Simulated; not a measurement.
# C4Na2Ag2, BLYP: a self-consistent calculation at fixed positions

Program: an electronic-structure code (development build), plane waves with its own PAW datasets. The cell is a known structure type with other elements put in, at an estimated volume. It was generated, and needn't be a real material.

## Input

Lengths are in Å, energies in eV and positions fractional. Keys for the starting density, mixing and convergence are left out.

```yaml
crystal:
  lattice:
    - [4.675061, 0.0, 0.0]
    - [0.0, 4.675061, 0.0]
    - [0.0, 0.0, 7.244069]
  atoms:
    - { symbol: C, position: [0.1223, 0.5, 0.5] }
    - { symbol: C, position: [0.5, 0.1223, 0.0] }
    - { symbol: C, position: [0.8777, 0.5, 0.5] }
    - { symbol: C, position: [0.5, 0.8777, 0.0] }
    - { symbol: Na, position: [0.0, 0.0, 0.25] }
    - { symbol: Na, position: [0.0, 0.0, 0.75] }
    - { symbol: Ag, position: [0.5, 0.5, 0.0] }
    - { symbol: Ag, position: [0.5, 0.5, 0.5] }
kpoints:
  mp_grid: { grid: [4, 4, 3], shift: [0.5, 0.5, 0.5] }
magnetization:
  spin_polarized: false
scf:
  occupations: { method: fermi_dirac }
  lower_state_search: "off"
hamiltonian:
  pseudopotentials: { kind: paw }
  xc: blyp
basis:
  ecutwfc: 420
```

## Result

- Free energy: -19190.8060 eV per cell, -2398.8507 eV per atom (its zero depends on the PAW datasets)
- Energy extrapolated to zero smearing: -19190.8060 eV per cell
- Valence electrons: 72
- k-points at the start of the run: 6
- Spin: not polarised

Electrons near each atom are the smooth valence density's integral over a sphere (radii in Å: C 1.06, Na 1.40, Ag 1.40). The spheres may overlap, only waves up to 11 Å⁻¹ are summed, and the values aren't ionic charges.

| Atom | Electrons |
|---|---|
| C 1 | 4.88 |
| C 2 | 4.88 |
| C 3 | 4.88 |
| C 4 | 4.88 |
| Na 5 | 8.12 |
| Na 6 | 8.12 |
| Ag 7 | 19.01 |
| Ag 8 | 19.01 |

Long-wave Fourier components of the smooth valence density, as its integral over the cell times exp(-iG·r), in electrons:

| h k l | d, Å | Re | Im |
|---|---|---|---|
| 0 1 0 | 4.675 | -18.3 | 0.00 |
| 1 0 0 | 4.675 | -18.3 | 0.00 |
| 0 1 1 | 3.928 | 10.4 | 0.00 |
| 0 1 -1 | 3.928 | 10.4 | 0.00 |
| 1 0 1 | 3.928 | -10.4 | 0.00 |
| 1 0 -1 | 3.928 | -10.4 | 0.00 |
| 0 0 2 | 3.622 | 25.5 | 0.00 |
| 1 1 0 | 3.306 | 33.0 | 0.00 |
| 1 -1 0 | 3.306 | 33.0 | 0.00 |
| 0 1 2 | 2.863 | -38.5 | 0.00 |
| 0 1 -2 | 2.863 | -38.5 | 0.00 |
| 1 0 2 | 2.863 | -38.5 | 0.00 |
| 1 0 -2 | 2.863 | -38.5 | 0.00 |
| 1 1 2 | 2.442 | 3.60 | 0.00 |

This state isn't known to be the ground state.
